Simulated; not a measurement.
# F4Cl8Cr2, PBEsol: a self-consistent calculation at fixed positions

Program: an electronic-structure code (development build), plane waves with its own PAW datasets. The cell is a known structure type with other elements put in, then strained and with its atoms displaced. It was generated, and needn't be a real material.

## Input

Lengths are in Å, energies in eV and positions fractional. Keys for the starting density, mixing and convergence are left out.

```yaml
crystal:
  lattice:
    - [3.880648, -0.000769, -0.03678]
    - [-0.002261, 10.647442, -0.111752]
    - [-0.359775, -0.067003, 6.829476]
  atoms:
    - { symbol: F, position: [0.547441, 0.169534, 0.376607] }
    - { symbol: F, position: [0.461539, 0.7143, 0.080934] }
    - { symbol: F, position: [0.469703, 0.839185, 0.596092] }
    - { symbol: F, position: [0.492478, 0.333759, 0.873212] }
    - { symbol: Cl, position: [0.968452, 0.214136, 0.163601] }
    - { symbol: Cl, position: [0.091366, 0.695404, 0.375378] }
    - { symbol: Cl, position: [0.01365, 0.80091, 0.851981] }
    - { symbol: Cl, position: [0.002923, 0.291899, 0.643305] }
    - { symbol: Cr, position: [0.958622, 0.99066, 0.984556] }
    - { symbol: Cr, position: [0.032166, 0.497542, 0.485517] }
    - { symbol: Cl, position: [0.379087, 0.947806, 0.266073] }
    - { symbol: Cl, position: [0.512231, 0.461969, 0.249424] }
    - { symbol: Cl, position: [0.574531, 0.050812, 0.774633] }
    - { symbol: Cl, position: [0.501509, 0.530487, 0.696734] }
kpoints:
  mp_grid: { grid: [5, 2, 3], shift: [0.5, 0.5, 0.5] }
magnetization:
  spin_polarized: false
scf:
  occupations: { method: gaussian, width: 0.2656 }
  lower_state_search: "off"
hamiltonian:
  pseudopotentials: { kind: paw }
  xc: pbesol
basis:
  ecutwfc: 420
```

## Result

- Free energy: -18377.4383 eV per cell, -1312.6742 eV per atom (its zero depends on the PAW datasets)
- Energy extrapolated to zero smearing: -18377.0644 eV per cell
- Valence electrons: 112
- k-points at the start of the run: 15
- Spin: not polarised

Electrons near each atom are the smooth valence density's integral over a sphere (radii in Å: F 0.96, Cl 1.28, Cr 1.40). The spheres may overlap, only waves up to 11 Å⁻¹ are summed, and the values aren't ionic charges.

| Atom | Electrons |
|---|---|
| F 1 | 6.45 |
| F 2 | 6.47 |
| F 3 | 6.48 |
| F 4 | 6.46 |
| Cl 5 | 5.89 |
| Cl 6 | 5.99 |
| Cl 7 | 5.98 |
| Cl 8 | 5.93 |
| Cr 9 | 13.19 |
| Cr 10 | 13.11 |
| Cl 11 | 5.97 |
| Cl 12 | 6.05 |
| Cl 13 | 6.13 |
| Cl 14 | 6.10 |

Long-wave Fourier components of the smooth valence density, as its integral over the cell times exp(-iG·r), in electrons:

| h k l | d, Å | Re | Im |
|---|---|---|---|
| 0 1 0 | 10.646 | 1.19 | 0.57 |
| 0 0 1 | 6.825 | -2.73 | 0.39 |
| 0 1 -1 | 5.799 | 21.3 | 0.01 |
| 0 1 1 | 5.693 | 21.5 | 2.34 |
| 0 2 0 | 5.323 | 8.56 | 5.70 |
| 0 2 -1 | 4.239 | 7.58 | 1.41 |
| 0 2 1 | 4.157 | -13.8 | 3.93 |
| 1 0 0 | 3.873 | -2.40 | -3.18 |
| 1 -1 0 | 3.642 | -8.14 | 5.51 |
| 1 1 0 | 3.638 | 8.39 | 4.53 |
| 0 3 0 | 3.549 | -3.67 | -0.96 |
| 1 0 -1 | 3.462 | 4.15 | 5.77 |
| 0 0 2 | 3.412 | 6.11 | 4.84 |
| 1 1 -1 | 3.301 | 30.1 | 2.30 |

This state isn't known to be the ground state.
